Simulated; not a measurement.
# Fe4C4O12, PBE +U: a self-consistent calculation at fixed positions

Program: an electronic-structure code (development build), plane waves with its own PAW datasets. The cell matches entry 9015650 of the Crystallography Open Database, at 0.993 times its volume per atom.

## Input

Lengths are in Å, energies in eV and positions fractional. Keys for the starting density, mixing and convergence are left out.

```yaml
crystal:
  lattice:
    - [0.0, 2.61408545, 9.17712974]
    - [-2.26385825, -1.30703275, 9.17712974]
    - [2.26385825, -1.30703275, 9.17712974]
  atoms:
    - { symbol: Fe, position: [0.0, 0.0, 0.0], spin: 4.0 }
    - { symbol: Fe, position: [0.5, 0.5, 0.5], spin: 4.0 }
    - { symbol: Fe, position: [0.25, 0.25, 0.25], spin: 4.0 }
    - { symbol: Fe, position: [0.75, 0.75, 0.75], spin: 4.0 }
    - { symbol: C, position: [0.125, 0.125, 0.125] }
    - { symbol: C, position: [0.625, 0.625, 0.625] }
    - { symbol: C, position: [0.375, 0.375, 0.375] }
    - { symbol: C, position: [0.875, 0.875, 0.875] }
    - { symbol: O, position: [0.125, 0.8455, 0.4045] }
    - { symbol: O, position: [0.625, 0.3455, 0.9045] }
    - { symbol: O, position: [0.4045, 0.125, 0.8455] }
    - { symbol: O, position: [0.9045, 0.625, 0.3455] }
    - { symbol: O, position: [0.3455, 0.9045, 0.625] }
    - { symbol: O, position: [0.8455, 0.4045, 0.125] }
    - { symbol: O, position: [0.375, 0.6545, 0.0955] }
    - { symbol: O, position: [0.875, 0.1545, 0.5955] }
    - { symbol: O, position: [0.0955, 0.375, 0.6545] }
    - { symbol: O, position: [0.5955, 0.875, 0.1545] }
    - { symbol: O, position: [0.1545, 0.5955, 0.875] }
    - { symbol: O, position: [0.6545, 0.0955, 0.375] }
kpoints:
  mp_grid: { grid: [5, 5, 5], shift: [0.5, 0.5, 0.5] }
magnetization:
  spin_polarized: true
scf:
  occupations: { method: cold, width: 0.2327 }
  lower_state_search: full
hamiltonian:
  pseudopotentials: { kind: paw }
  xc: pbe
  hubbard:
    projectors: all-electron-ortho-atomic
    sites: [{ species: Fe, l: d, u_eff: 6.11 }]
basis:
  ecutwfc: 420
```

## Result

- Free energy: -25720.8657 eV per cell, -1286.0433 eV per atom (its zero depends on the PAW datasets)
- Energy extrapolated to zero smearing: -25720.8657 eV per cell
- Valence electrons: 152
- k-points at the start of the run: 63 (the crystal's symmetry wasn't imposed)
- Spin: collinear
- Total spin moment of the cell: about 0.0 μB

Electrons near each atom are the smooth valence density's integral over a sphere (radii in Å: Fe 1.40, C 1.06, O 0.95). The spheres may overlap, only waves up to 11 Å⁻¹ are summed, and the values aren't ionic charges. The spin moments are the program's own, from other spheres that don't overlap.

| Atom | Electrons | Spin moment, μB |
|---|---|---|
| Fe 1 | 16.02 | -3.37 |
| Fe 2 | 16.02 | -3.37 |
| Fe 3 | 16.02 | 3.37 |
| Fe 4 | 16.02 | 3.37 |
| C 5 | 6.25 | 0.00 |
| C 6 | 6.25 | 0.00 |
| C 7 | 6.25 | 0.00 |
| C 8 | 6.25 | 0.00 |
| O 9 | 6.10 | 0.00 |
| O 10 | 6.10 | 0.00 |
| O 11 | 6.10 | 0.00 |
| O 12 | 6.10 | 0.00 |
| O 13 | 6.10 | 0.00 |
| O 14 | 6.10 | 0.00 |
| O 15 | 6.10 | 0.00 |
| O 16 | 6.10 | 0.00 |
| O 17 | 6.10 | 0.00 |
| O 18 | 6.10 | 0.00 |
| O 19 | 6.10 | 0.00 |
| O 20 | 6.10 | 0.00 |

Long-wave Fourier components of the smooth valence density, as its integral over the cell times exp(-iG·r), in electrons:

| h k l | d, Å | Re | Im |
|---|---|---|---|
| 1 0 1 | 3.771 | 0.06 | 0.00 |
| 1 1 0 | 3.771 | -0.06 | 0.00 |
| 2 1 1 | 3.407 | 26.9 | 0.00 |
| 1 1 2 | 3.407 | 27.1 | 0.00 |
| 1 2 1 | 3.407 | 27.1 | 0.00 |
| 3 2 3 | 2.587 | 58.5 | 0.00 |
| 3 3 2 | 2.587 | 58.5 | 0.00 |
| 2 3 3 | 2.587 | 58.5 | 0.00 |
| 4 4 4 | 2.294 | -10.7 | 0.00 |
| 1 0 -1 | 2.264 | 24.4 | 0.00 |
| 1 -1 0 | 2.264 | 24.4 | 0.00 |
| 0 1 -1 | 2.264 | 24.6 | 0.00 |
| 3 3 4 | 2.253 | 0.39 | 0.00 |
| 3 4 3 | 2.253 | -0.39 | 0.00 |

This state isn't known to be the ground state.
